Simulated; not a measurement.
# Sc6Ga18, r2SCAN: a self-consistent calculation at fixed positions

Program: an electronic-structure code (development build), plane waves with its own PAW datasets. The cell is a slab in vacuum. It was generated, and needn't be a real material.

## Input

Lengths are in Å, energies in eV and positions fractional. Keys for the starting density, mixing and convergence are left out.

```yaml
crystal:
  lattice:
    - [4.009332, 0.0, 0.0]
    - [-0.164666, -4.23086, 0.0]
    - [0.0, 0.0, 36.502387]
  atoms:
    - { symbol: Sc, position: [0.99827, 0.01195, 0.027357] }
    - { symbol: Sc, position: [0.942447, 0.016087, 0.134538] }
    - { symbol: Sc, position: [0.889748, 0.00277, 0.242395] }
    - { symbol: Sc, position: [0.837772, 0.055855, 0.34945] }
    - { symbol: Sc, position: [0.802094, 0.043292, 0.458254] }
    - { symbol: Sc, position: [0.765343, 0.035428, 0.567665] }
    - { symbol: Ga, position: [0.97039, 0.509315, 0.08171] }
    - { symbol: Ga, position: [0.915222, 0.510283, 0.187537] }
    - { symbol: Ga, position: [0.846448, 0.506476, 0.296185] }
    - { symbol: Ga, position: [0.819689, 0.53875, 0.404985] }
    - { symbol: Ga, position: [0.790398, 0.524504, 0.511679] }
    - { symbol: Ga, position: [0.715859, 0.549935, 0.619119] }
    - { symbol: Ga, position: [0.483079, 0.488891, 0.026566] }
    - { symbol: Ga, position: [0.440601, 0.506974, 0.13255] }
    - { symbol: Ga, position: [0.399738, 0.531749, 0.244863] }
    - { symbol: Ga, position: [0.34104, 0.541631, 0.350522] }
    - { symbol: Ga, position: [0.29963, 0.545896, 0.458694] }
    - { symbol: Ga, position: [0.240679, 0.536641, 0.566787] }
    - { symbol: Ga, position: [0.48679, 0.990897, 0.08179] }
    - { symbol: Ga, position: [0.40983, 0.010093, 0.189336] }
    - { symbol: Ga, position: [0.360622, 0.034285, 0.296011] }
    - { symbol: Ga, position: [0.317891, 0.033374, 0.404311] }
    - { symbol: Ga, position: [0.253639, 0.047616, 0.513075] }
    - { symbol: Ga, position: [0.21905, 0.053042, 0.618329] }
kpoints:
  mp_grid: { grid: [5, 4, 1], shift: [0.5, 0.0, 0.0] }
magnetization:
  spin_polarized: false
scf:
  occupations: { method: fermi_dirac }
  lower_state_search: "off"
hamiltonian:
  pseudopotentials: { kind: paw }
  xc: r2scan
basis:
  ecutwfc: 500
```

## Result

- Free energy: -81077.4890 eV per cell, -3378.2287 eV per atom (its zero depends on the PAW datasets)
- Energy extrapolated to zero smearing: -81077.3389 eV per cell
- Valence electrons: 300
- k-points at the start of the run: 11
- Spin: not polarised

Electrons near each atom are the smooth valence density's integral over a sphere (radii in Å: Sc 1.40, Ga 1.40). The spheres may overlap, only waves up to 11 Å⁻¹ are summed, and the values aren't ionic charges.

| Atom | Electrons |
|---|---|
| Sc 1 | 9.42 |
| Sc 2 | 9.66 |
| Sc 3 | 9.64 |
| Sc 4 | 9.64 |
| Sc 5 | 9.63 |
| Sc 6 | 9.66 |
| Ga 7 | 12.10 |
| Ga 8 | 12.03 |
| Ga 9 | 12.13 |
| Ga 10 | 12.05 |
| Ga 11 | 12.09 |
| Ga 12 | 11.87 |
| Ga 13 | 11.96 |
| Ga 14 | 12.10 |
| Ga 15 | 12.09 |
| Ga 16 | 12.04 |
| Ga 17 | 12.05 |
| Ga 18 | 12.12 |
| Ga 19 | 12.12 |
| Ga 20 | 12.08 |
| Ga 21 | 12.13 |
| Ga 22 | 12.08 |
| Ga 23 | 12.10 |
| Ga 24 | 11.90 |

Long-wave Fourier components of the smooth valence density, as its integral over the cell times exp(-iG·r), in electrons:

| h k l | d, Å | Re | Im |
|---|---|---|---|
| 0 0 1 | 36.502 | -59.8 | -118 |
| 0 0 2 | 18.251 | 35.2 | -48.1 |
| 0 0 3 | 12.168 | -9.01 | -1.08 |
| 0 0 4 | 9.126 | -11.8 | -36.6 |
| 0 0 5 | 7.301 | 13.2 | -14.5 |
| 0 0 6 | 6.084 | -12.1 | 0.26 |
| 0 0 7 | 5.215 | -2.42 | -22.1 |
| 0 0 8 | 4.563 | 8.88 | -5.97 |
| 0 1 0 | 4.231 | -15.7 | -0.26 |
| 0 1 1 | 4.203 | 2.67 | 6.39 |
| 0 1 -1 | 4.203 | 1.31 | -6.26 |
| 0 1 2 | 4.122 | -3.02 | 0.20 |
| 0 1 -2 | 4.122 | -4.38 | -2.48 |
| 0 0 9 | 4.056 | -16.9 | 4.80 |

This state isn't known to be the ground state.
